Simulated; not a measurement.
# Ni2Na4O4, PBE: a self-consistent calculation at fixed positions

Program: an electronic-structure code (development build), plane waves with its own PAW datasets. The cell is strained, with displaced atoms. It was generated, and needn't be a real material.

## Input

Lengths are in Å, energies in eV and positions fractional. Keys for the starting density, mixing and convergence are left out.

```yaml
crystal:
  lattice:
    - [2.80969, -0.004369, 0.00171]
    - [1.412699, -5.060581, 0.005903]
    - [-0.005022, 0.008244, -8.264733]
  atoms:
    - { symbol: Ni, position: [0.115957, 0.752055, 0.000899] }
    - { symbol: Ni, position: [0.897899, 0.253844, 0.503603] }
    - { symbol: Na, position: [0.382832, 0.203558, 0.156484] }
    - { symbol: Na, position: [0.621844, 0.804163, 0.646713] }
    - { symbol: Na, position: [0.141774, 0.703884, 0.327402] }
    - { symbol: Na, position: [0.871912, 0.305842, 0.834885] }
    - { symbol: O, position: [0.470635, 0.051345, 0.407521] }
    - { symbol: O, position: [0.531579, 0.958787, 0.901435] }
    - { symbol: O, position: [0.2375, 0.441197, 0.588582] }
    - { symbol: O, position: [0.691856, 0.554269, 0.096625] }
kpoints:
  mp_grid: { grid: [7, 4, 2], shift: [0.0, 0.5, 0.0] }
magnetization:
  spin_polarized: false
scf:
  occupations: { method: fermi_dirac }
  lower_state_search: "off"
hamiltonian:
  pseudopotentials: { kind: paw }
  xc: pbe
basis:
  ecutwfc: 420
```

## Result

- Free energy: -19896.2754 eV per cell, -1989.6275 eV per atom (its zero depends on the PAW datasets)
- Energy extrapolated to zero smearing: -19896.2663 eV per cell
- Valence electrons: 96
- k-points at the start of the run: 28
- Spin: not polarised

Electrons near each atom are the smooth valence density's integral over a sphere (radii in Å: Ni 1.38, Na 1.40, O 0.95). The spheres may overlap, only waves up to 11 Å⁻¹ are summed, and the values aren't ionic charges.

| Atom | Electrons |
|---|---|
| Ni 1 | 18.35 |
| Ni 2 | 18.79 |
| Na 3 | 8.53 |
| Na 4 | 8.53 |
| Na 5 | 8.47 |
| Na 6 | 8.46 |
| O 7 | 5.68 |
| O 8 | 5.66 |
| O 9 | 5.74 |
| O 10 | 5.67 |

Long-wave Fourier components of the smooth valence density, as its integral over the cell times exp(-iG·r), in electrons:

| h k l | d, Å | Re | Im |
|---|---|---|---|
| 0 0 1 | 8.265 | -0.36 | -0.27 |
| 0 1 0 | 5.058 | 0.02 | -0.45 |
| 0 1 -1 | 4.318 | -1.58 | 20.9 |
| 0 1 1 | 4.311 | 1.57 | 21.5 |
| 0 0 2 | 4.132 | 25.7 | -2.06 |
| 0 1 -2 | 3.203 | 0.40 | -8.92 |
| 0 1 2 | 3.197 | 0.56 | 8.57 |
| 0 0 3 | 2.755 | -1.42 | 2.69 |
| 1 1 0 | 2.709 | 1.31 | -1.12 |
| 1 0 0 | 2.705 | 9.64 | -1.30 |
| 1 1 -1 | 2.576 | -7.72 | 12.5 |
| 1 1 1 | 2.573 | 13.7 | 8.91 |
| 1 0 -1 | 2.571 | 10.3 | -10.1 |
| 1 0 1 | 2.570 | -13.4 | -6.93 |

This state isn't known to be the ground state.
